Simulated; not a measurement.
# F8Sn4, PBE: a self-consistent calculation at fixed positions

Program: an electronic-structure code (development build), plane waves with its own PAW datasets. The cell is disordered. It was generated, and needn't be a real material.

## Input

Lengths are in Å, energies in eV and positions fractional. Keys for the starting density, mixing and convergence are left out.

```yaml
crystal:
  lattice:
    - [7.151539, 0.337438, 1.319032]
    - [-0.411495, 5.878243, 0.245856]
    - [0.202238, -0.390002, 5.556501]
  atoms:
    - { symbol: F, position: [0.222743, 0.476992, 0.490275] }
    - { symbol: F, position: [0.760997, 0.597714, 0.212414] }
    - { symbol: F, position: [0.451077, 0.134832, 0.905266] }
    - { symbol: F, position: [0.534664, 0.479272, 0.956184] }
    - { symbol: Sn, position: [0.169888, 0.798562, 0.010677] }
    - { symbol: Sn, position: [0.899994, 0.817223, 0.580478] }
    - { symbol: Sn, position: [0.581018, 0.133362, 0.34499] }
    - { symbol: Sn, position: [0.975799, 0.295856, 0.890886] }
    - { symbol: F, position: [0.210507, 0.221764, 0.219454] }
    - { symbol: F, position: [0.287202, 0.83112, 0.499502] }
    - { symbol: F, position: [0.532811, 0.797672, 0.782226] }
    - { symbol: F, position: [0.504687, 0.587432, 0.475201] }
kpoints:
  mp_grid: { grid: [3, 3, 4], shift: [0.5, 0.5, 0.5] }
magnetization:
  spin_polarized: false
scf:
  occupations: { method: fermi_dirac }
  lower_state_search: "off"
hamiltonian:
  pseudopotentials: { kind: paw }
  xc: pbe
basis:
  ecutwfc: 420
```

## Result

- Free energy: -30549.9016 eV per cell, -2545.8251 eV per atom (its zero depends on the PAW datasets)
- Energy extrapolated to zero smearing: -30549.7540 eV per cell
- Valence electrons: 112
- k-points at the start of the run: 18
- Spin: not polarised

Electrons near each atom are the smooth valence density's integral over a sphere (radii in Å: F 0.96, Sn 1.40). The spheres may overlap, only waves up to 11 Å⁻¹ are summed, and the values aren't ionic charges.

| Atom | Electrons |
|---|---|
| F 1 | 6.51 |
| F 2 | 6.54 |
| F 3 | 6.51 |
| F 4 | 6.48 |
| Sn 5 | 11.77 |
| Sn 6 | 11.84 |
| Sn 7 | 11.66 |
| Sn 8 | 11.84 |
| F 9 | 6.54 |
| F 10 | 6.56 |
| F 11 | 6.51 |
| F 12 | 6.48 |

Long-wave Fourier components of the smooth valence density, as its integral over the cell times exp(-iG·r), in electrons:

| h k l | d, Å | Re | Im |
|---|---|---|---|
| 1 0 0 | 7.113 | -7.53 | -7.86 |
| 0 1 0 | 5.895 | -0.93 | 8.06 |
| 0 0 1 | 5.444 | 0.11 | 0.17 |
| 1 0 1 | 4.849 | 4.53 | 2.17 |
| 1 -1 0 | 4.558 | -0.54 | -5.58 |
| 1 1 0 | 4.520 | 0.43 | -0.03 |
| 0 1 -1 | 4.057 | 7.38 | -15.1 |
| 0 1 1 | 3.944 | -9.95 | -11.0 |
| 1 0 -1 | 3.938 | 6.16 | -7.53 |
| 1 -1 1 | 3.803 | -17.9 | -9.13 |
| 1 1 1 | 3.689 | 7.77 | -13.7 |
| 2 0 0 | 3.556 | 11.1 | -7.25 |
| 2 0 1 | 3.318 | -3.78 | 13.3 |
| 1 1 -1 | 3.298 | -2.82 | -19.6 |

This state isn't known to be the ground state.
